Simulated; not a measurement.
# BSb, LDA with spin-orbit coupling: a self-consistent calculation at fixed positions

Program: an electronic-structure code (development build), plane waves with its own PAW datasets. The cell is a known structure type with other elements put in, at an estimated volume. It was generated, and needn't be a real material.

## Input

Lengths are in Å, energies in eV and positions fractional. Keys for the starting density, mixing and convergence are left out.

```yaml
crystal:
  lattice:
    - [0.0, 2.773036, 2.773036]
    - [2.773036, 0.0, 2.773036]
    - [2.773036, 2.773036, 0.0]
  atoms:
    - { symbol: B, position: [0.0, 0.0, 0.0] }
    - { symbol: Sb, position: [0.25, 0.25, 0.25] }
kpoints:
  mp_grid: { grid: [6, 6, 6], shift: [0.0, 0.0, 0.0] }
magnetization:
  noncollinear: true
  spin_orbit: true
scf:
  occupations: { method: fermi_dirac }
hamiltonian:
  pseudopotentials: { kind: paw_fr }
  xc: lda
basis:
  ecutwfc: 420
```

## Result

- Free energy: -6486.7409 eV per cell, -3243.3705 eV per atom (its zero depends on the PAW datasets)
- Energy extrapolated to zero smearing: -6486.7405 eV per cell
- Valence electrons: 18
- k-points at the start of the run: 16
- Spin: spinor wavefunctions, with every site's spin moment under 0.01 μB

Electrons near each atom are the smooth valence density's integral over a sphere (radii in Å: B 1.15, Sb 1.40). The spheres may overlap, only waves up to 11 Å⁻¹ are summed, and the values aren't ionic charges.

| Atom | Electrons |
|---|---|
| B 1 | 2.53 |
| Sb 2 | 13.18 |

Long-wave Fourier components of the smooth valence density, as the integral over the cell of the density times exp(-iG·r), in electrons:

| h k l | d, Å | Re | Im |
|---|---|---|---|
| 0 0 1 | 3.202 | 1.53 | -9.33 |
| 0 1 0 | 3.202 | 1.53 | -9.33 |
| 1 0 0 | 3.202 | 1.53 | -9.33 |
| 1 1 1 | 3.202 | 1.53 | 9.33 |
| 0 1 1 | 2.773 | -7.15 | 0.00 |
| 1 0 1 | 2.773 | -7.15 | 0.00 |
| 1 1 0 | 2.773 | -7.15 | 0.00 |
| 0 1 -1 | 1.961 | 6.08 | 0.00 |
| 1 0 -1 | 1.961 | 6.08 | 0.00 |
| 1 1 2 | 1.961 | 6.08 | 0.00 |
| 1 2 1 | 1.961 | 6.08 | 0.00 |
| 1 -1 0 | 1.961 | 6.08 | 0.00 |
| 2 1 1 | 1.961 | 6.08 | 0.00 |
| 0 1 2 | 1.672 | 0.08 | 4.58 |

This state isn't known to be the ground state.
